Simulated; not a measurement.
# Ba2B2O6Ni, r2SCAN: a self-consistent calculation at fixed positions

Program: an electronic-structure code (development build), plane waves with its own PAW datasets. The cell is a crystal's, with a point defect. It was generated, and needn't be a real material. It carries a charge of -2 e.

## Input

Lengths are in Å, energies in eV and positions fractional. Keys for the starting density, mixing and convergence are left out.

```yaml
crystal:
  lattice:
    - [2.64713, 4.599691, 0.003127]
    - [-2.660081, 4.607168, 0.002736]
    - [0.00472, -3.065464, 5.45583]
  atoms:
    - { symbol: Ba, position: [0.206048, 0.20063, 0.675046] }
    - { symbol: Ba, position: [0.743611, 0.786165, 0.340961] }
    - { symbol: B, position: [0.409934, 0.40433, 0.215312] }
    - { symbol: B, position: [0.607788, 0.587629, 0.798147] }
    - { symbol: O, position: [0.241022, 0.729013, 0.232651] }
    - { symbol: O, position: [0.286017, 0.246911, 0.24968] }
    - { symbol: O, position: [0.720508, 0.250969, 0.225538] }
    - { symbol: O, position: [0.756653, 0.277624, 0.77332] }
    - { symbol: O, position: [0.286322, 0.747889, 0.765944] }
    - { symbol: O, position: [0.727762, 0.738602, 0.765843] }
    - { symbol: Ni, position: [0.98577, 0.036353, 0.023525] }
kpoints:
  mp_grid: { grid: [4, 4, 4], shift: [0.0, 0.5, 0.0] }
magnetization:
  spin_polarized: false
scf:
  occupations: { method: fermi_dirac, width: 0.074 }
  lower_state_search: "off"
hamiltonian:
  pseudopotentials: { kind: paw }
  xc: r2scan
total_charge: -2
basis:
  ecutwfc: 500
```

## Result

- Free energy: -21484.2799 eV per cell, -1953.1164 eV per atom (its zero depends on the PAW datasets)
- Energy extrapolated to zero smearing: -21484.2217 eV per cell
- Valence electrons: 82
- k-points at the start of the run: 32
- Spin: not polarised

Electrons near each atom are the smooth valence density's integral over a sphere (radii in Å: Ba 1.40, B 1.15, O 0.95, Ni 1.38). The spheres may overlap, only waves up to 11 Å⁻¹ are summed, and the values aren't ionic charges.

| Atom | Electrons |
|---|---|
| Ba 1 | 7.59 |
| Ba 2 | 7.59 |
| B 3 | 4.86 |
| B 4 | 5.28 |
| O 5 | 5.86 |
| O 6 | 5.92 |
| O 7 | 5.94 |
| O 8 | 5.94 |
| O 9 | 5.88 |
| O 10 | 5.95 |
| Ni 11 | 18.10 |

Long-wave Fourier components of the smooth valence density, as the integral over the cell of the density times exp(-iG·r), in electrons:

| h k l | d, Å | Re | Im |
|---|---|---|---|
| 0 0 1 | 5.458 | 13.9 | -2.10 |
| 0 1 0 | 4.432 | 13.2 | -3.44 |
| 1 1 -1 | 4.430 | 9.85 | 0.36 |
| 1 0 0 | 4.423 | 10.3 | 1.89 |
| 1 1 0 | 4.015 | 17.1 | -4.44 |
| 0 1 -1 | 4.012 | 16.5 | -1.33 |
| 1 0 -1 | 4.004 | 16.8 | 2.42 |
| 0 1 1 | 3.060 | 6.49 | -5.69 |
| 1 1 -2 | 3.057 | 7.58 | 5.02 |
| 1 0 1 | 3.057 | 8.17 | 0.99 |
| 0 0 2 | 2.729 | -17.0 | -2.67 |
| 1 1 1 | 2.670 | 25.2 | -3.32 |
| 0 1 -2 | 2.668 | 21.0 | 1.60 |
| 1 0 -2 | 2.665 | 21.8 | 6.23 |

This state isn't known to be the ground state. Spin polarisation was switched off, and a magnetic state may lie much lower.
